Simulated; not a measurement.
# CrCs2F6, PBE +U: a self-consistent calculation at fixed positions

Program: an electronic-structure code (development build), plane waves with its own PAW datasets. The cell is a known structure type with other elements put in, at an estimated volume. It was generated, and needn't be a real material.

## Input

Lengths are in Å, energies in eV and positions fractional. Keys for the starting density, mixing and convergence are left out.

```yaml
crystal:
  lattice:
    - [0.0, 4.48472171, 4.48472171]
    - [4.48472171, 0.0, 4.48472171]
    - [4.48472171, 4.48472171, 0.0]
  atoms:
    - { symbol: Cr, position: [0.0, 0.0, 0.0], spin: 2.0 }
    - { symbol: Cs, position: [0.25, 0.25, 0.25] }
    - { symbol: Cs, position: [0.75, 0.75, 0.75] }
    - { symbol: F, position: [0.792356857, 0.207643143, 0.207643143] }
    - { symbol: F, position: [0.207643143, 0.792356857, 0.792356857] }
    - { symbol: F, position: [0.207643143, 0.792356857, 0.207643143] }
    - { symbol: F, position: [0.792356857, 0.207643143, 0.792356857] }
    - { symbol: F, position: [0.207643143, 0.207643143, 0.792356857] }
    - { symbol: F, position: [0.792356857, 0.792356857, 0.207643143] }
kpoints:
  mp_grid: { grid: [4, 4, 4], shift: [0.0, 0.0, 0.0] }
magnetization:
  spin_polarized: true
scf:
  occupations: { method: gaussian, width: 0.0148 }
hamiltonian:
  pseudopotentials: { kind: paw }
  xc: pbe
  hubbard:
    projectors: all-electron-ortho-atomic
    sites: [{ species: Cr, l: d, u_eff: 4.72 }]
basis:
  ecutwfc: 420
```

## Result

- Free energy: -19574.1070 eV per cell, -2174.9008 eV per atom (its zero depends on the PAW datasets)
- Energy extrapolated to zero smearing: -19574.1070 eV per cell
- Valence electrons: 74
- k-points at the start of the run: 36 (the crystal's symmetry wasn't imposed)
- Spin: collinear
- Total spin moment of the cell: about 2.0 μB

Electrons near each atom are the smooth valence density's integral over a sphere (radii in Å: Cr 1.40, Cs 1.40, F 0.96). The spheres may overlap, only waves up to 11 Å⁻¹ are summed, and the values aren't ionic charges. The spin moments are the program's own, from other spheres that don't overlap.

| Atom | Electrons | Spin moment, μB |
|---|---|---|
| Cr 1 | 14.73 | 1.71 |
| Cs 2 | 6.69 | 0.00 |
| Cs 3 | 6.69 | 0.00 |
| F 4 | 6.70 | -0.01 |
| F 5 | 6.70 | -0.01 |
| F 6 | 6.70 | -0.01 |
| F 7 | 6.70 | -0.01 |
| F 8 | 6.70 | -0.01 |
| F 9 | 6.70 | -0.01 |

Eigenvalues of the Hubbard occupation matrices (spin up; spin down):

- Cr 1 3d: 0.28 0.36 0.36 0.98 0.98; 0.13 0.13 0.17 0.28 0.28

Long-wave Fourier components of the smooth valence density, as its integral over the cell times exp(-iG·r), in electrons:

| h k l | d, Å | Re | Im |
|---|---|---|---|
| 0 0 1 | 5.178 | 21.9 | 0.00 |
| 0 1 0 | 5.178 | 21.9 | 0.00 |
| 1 0 0 | 5.178 | 21.9 | 0.00 |
| 1 1 1 | 5.178 | 21.9 | 0.00 |
| 0 1 1 | 4.485 | 14.9 | 0.00 |
| 1 0 1 | 4.485 | 14.9 | 0.00 |
| 1 1 0 | 4.485 | 14.9 | 0.00 |
| 0 1 -1 | 3.171 | 7.91 | 0.00 |
| 1 0 -1 | 3.171 | 7.91 | 0.00 |
| 1 1 2 | 3.171 | 7.91 | 0.00 |
| 1 2 1 | 3.171 | 7.84 | 0.00 |
| 1 -1 0 | 3.171 | 7.84 | 0.00 |
| 2 1 1 | 3.171 | 7.84 | 0.00 |
| 0 1 2 | 2.704 | 6.51 | 0.00 |

This state isn't known to be the ground state.
